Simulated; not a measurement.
# La4Ge2Mg2O12, r2SCAN: a self-consistent calculation at fixed positions

Program: an electronic-structure code (development build), plane waves with its own PAW datasets. The cell is a crystal's, with a point defect. It was generated, and needn't be a real material.

## Input

Lengths are in Å, energies in eV and positions fractional. Keys for the starting density, mixing and convergence are left out.

```yaml
crystal:
  lattice:
    - [2.672488, 1.601164, 4.630071]
    - [-5.282477, -3.002199, 4.519624]
    - [2.822837, -4.899859, -0.058752]
  atoms:
    - { symbol: La, position: [0.49605, 0.751502, 0.002055] }
    - { symbol: La, position: [0.008149, 0.256807, 0.500951] }
    - { symbol: Ge, position: [0.000595, 0.50474, 0.014462] }
    - { symbol: Mg, position: [0.508496, 0.994293, 0.517857] }
    - { symbol: Mg, position: [0.006116, 0.000216, 0.004486] }
    - { symbol: Ge, position: [0.49357, 0.502704, 0.496927] }
    - { symbol: O, position: [0.213967, 0.514486, 0.269761] }
    - { symbol: O, position: [0.710118, 0.033987, 0.76212] }
    - { symbol: O, position: [0.758177, 0.968494, 0.282705] }
    - { symbol: O, position: [0.256549, 0.476073, 0.768131] }
    - { symbol: O, position: [0.494947, 0.247464, 0.451238] }
    - { symbol: O, position: [0.988483, 0.737576, 0.947061] }
    - { symbol: O, position: [0.735644, 0.518989, 0.215086] }
    - { symbol: O, position: [0.226616, 0.03227, 0.716703] }
    - { symbol: O, position: [0.999409, 0.268871, 0.052438] }
    - { symbol: O, position: [0.496771, 0.769856, 0.562801] }
    - { symbol: O, position: [0.292581, 0.965819, 0.247981] }
    - { symbol: O, position: [0.795831, 0.468397, 0.745072] }
    - { symbol: La, position: [0.503056, 0.245552, 0.003911] }
    - { symbol: La, position: [0.993229, 0.74501, 0.490799] }
kpoints:
  mp_grid: { grid: [3, 3, 3], shift: [0.0, 0.0, 0.0] }
magnetization:
  spin_polarized: false
scf:
  occupations: { method: cold, width: 0.0137 }
  lower_state_search: "off"
hamiltonian:
  pseudopotentials: { kind: paw }
  xc: r2scan
total_charge: 1
basis:
  ecutwfc: 500
```

## Result

- Free energy: -44376.6945 eV per cell, -2218.8347 eV per atom (its zero depends on the PAW datasets)
- Energy extrapolated to zero smearing: -44376.6942 eV per cell
- Valence electrons: 163
- k-points at the start of the run: 14
- Spin: not polarised

Electrons near each atom are the smooth valence density's integral over a sphere (radii in Å: La 1.40, Ge 1.40, Mg 1.40, O 0.95). The spheres may overlap, only waves up to 11 Å⁻¹ are summed, and the values aren't ionic charges.

| Atom | Electrons |
|---|---|
| La 1 | 8.09 |
| La 2 | 8.12 |
| Ge 3 | 14.76 |
| Mg 4 | 11.46 |
| Mg 5 | 9.72 |
| Ge 6 | 13.26 |
| O 7 | 5.81 |
| O 8 | 5.72 |
| O 9 | 5.68 |
| O 10 | 5.74 |
| O 11 | 5.71 |
| O 12 | 5.79 |
| O 13 | 5.78 |
| O 14 | 5.68 |
| O 15 | 5.79 |
| O 16 | 5.74 |
| O 17 | 5.68 |
| O 18 | 5.74 |
| La 19 | 8.08 |
| La 20 | 8.10 |

Long-wave Fourier components of the smooth valence density, as its integral over the cell times exp(-iG·r), in electrons:

| h k l | d, Å | Re | Im |
|---|---|---|---|
| 0 1 0 | 7.564 | -7.83 | 0.03 |
| 0 0 1 | 5.654 | -0.76 | -0.61 |
| 1 0 0 | 5.574 | 0.34 | -0.37 |
| 1 1 0 | 4.592 | -6.96 | 0.33 |
| 0 1 -1 | 4.551 | -4.13 | -2.11 |
| 0 1 1 | 4.507 | -2.99 | 2.19 |
| 1 -1 0 | 4.389 | -5.57 | 1.27 |
| 1 0 -1 | 4.005 | 32.8 | 2.93 |
| 1 0 1 | 3.935 | 33.1 | 0.39 |
| 0 2 0 | 3.782 | 32.7 | 2.33 |
| 1 1 -1 | 3.601 | -5.15 | -1.01 |
| 1 1 1 | 3.529 | -4.29 | -1.29 |
| 1 -1 -1 | 3.481 | -5.20 | -1.59 |
| 1 -1 1 | 3.454 | -6.60 | -3.07 |

This state isn't known to be the ground state.
